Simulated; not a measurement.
# B2Tb, r2SCAN: a self-consistent calculation at fixed positions

Program: an electronic-structure code (development build), plane waves with its own PAW datasets. The cell is strained, with displaced atoms. It was generated, and needn't be a real material.

## Input

Lengths are in Å, energies in eV and positions fractional. Keys for the starting density, mixing and convergence are left out.

```yaml
crystal:
  lattice:
    - [3.304751, 0.004179, 0.043025]
    - [-1.648757, 2.862957, -0.052028]
    - [0.050758, -0.041571, 3.932249]
  atoms:
    - { symbol: B, position: [0.323256, 0.66126, 0.509369] }
    - { symbol: B, position: [0.659616, 0.315284, 0.491487] }
    - { symbol: Tb, position: [0.991334, 0.023845, 0.963518] }
kpoints:
  mp_grid: { grid: [6, 6, 5], shift: [0.0, 0.0, 0.5] }
magnetization:
  spin_polarized: false
scf:
  occupations: { method: fermi_dirac }
  lower_state_search: standard
hamiltonian:
  pseudopotentials: { kind: paw }
  xc: r2scan
basis:
  ecutwfc: 500
```

## Result

- Free energy: -10265.7983 eV per cell, -3421.9328 eV per atom (its zero depends on the PAW datasets)
- Energy extrapolated to zero smearing: -10265.7661 eV per cell
- Valence electrons: 25
- k-points at the start of the run: 92
- Spin: not polarised

Electrons near each atom are the smooth valence density's integral over a sphere (radii in Å: B 1.15, Tb 1.40). The spheres may overlap, only waves up to 11 Å⁻¹ are summed, and the values aren't ionic charges.

| Atom | Electrons |
|---|---|
| B 1 | 2.95 |
| B 2 | 2.94 |
| Tb 3 | 17.01 |

Long-wave Fourier components of the smooth valence density, as the integral over the cell of the density times exp(-iG·r), in electrons:

| h k l | d, Å | Re | Im |
|---|---|---|---|
| 0 0 1 | 3.931 | 9.57 | 3.20 |
| 1 0 0 | 2.866 | 9.82 | 0.54 |
| 0 1 0 | 2.865 | 9.78 | -1.77 |
| 1 -1 0 | 2.858 | 9.45 | 2.29 |
| 1 -1 1 | 2.349 | 9.25 | 3.83 |
| 0 1 -1 | 2.339 | 9.43 | -3.30 |
| 1 0 1 | 2.329 | 9.71 | 2.59 |
| 1 0 -1 | 2.303 | 9.61 | -1.51 |
| 0 1 1 | 2.292 | 9.63 | 0.75 |
| 1 -1 -1 | 2.276 | 9.87 | -0.23 |
| 0 0 2 | 1.965 | 7.39 | 3.25 |
| 1 1 0 | 1.655 | 5.78 | -0.51 |
| 2 -1 0 | 1.652 | 5.62 | 1.44 |
| 1 -2 0 | 1.651 | 5.44 | 1.92 |

This state isn't known to be the ground state. Spin polarisation was switched off, and a magnetic state may lie much lower.
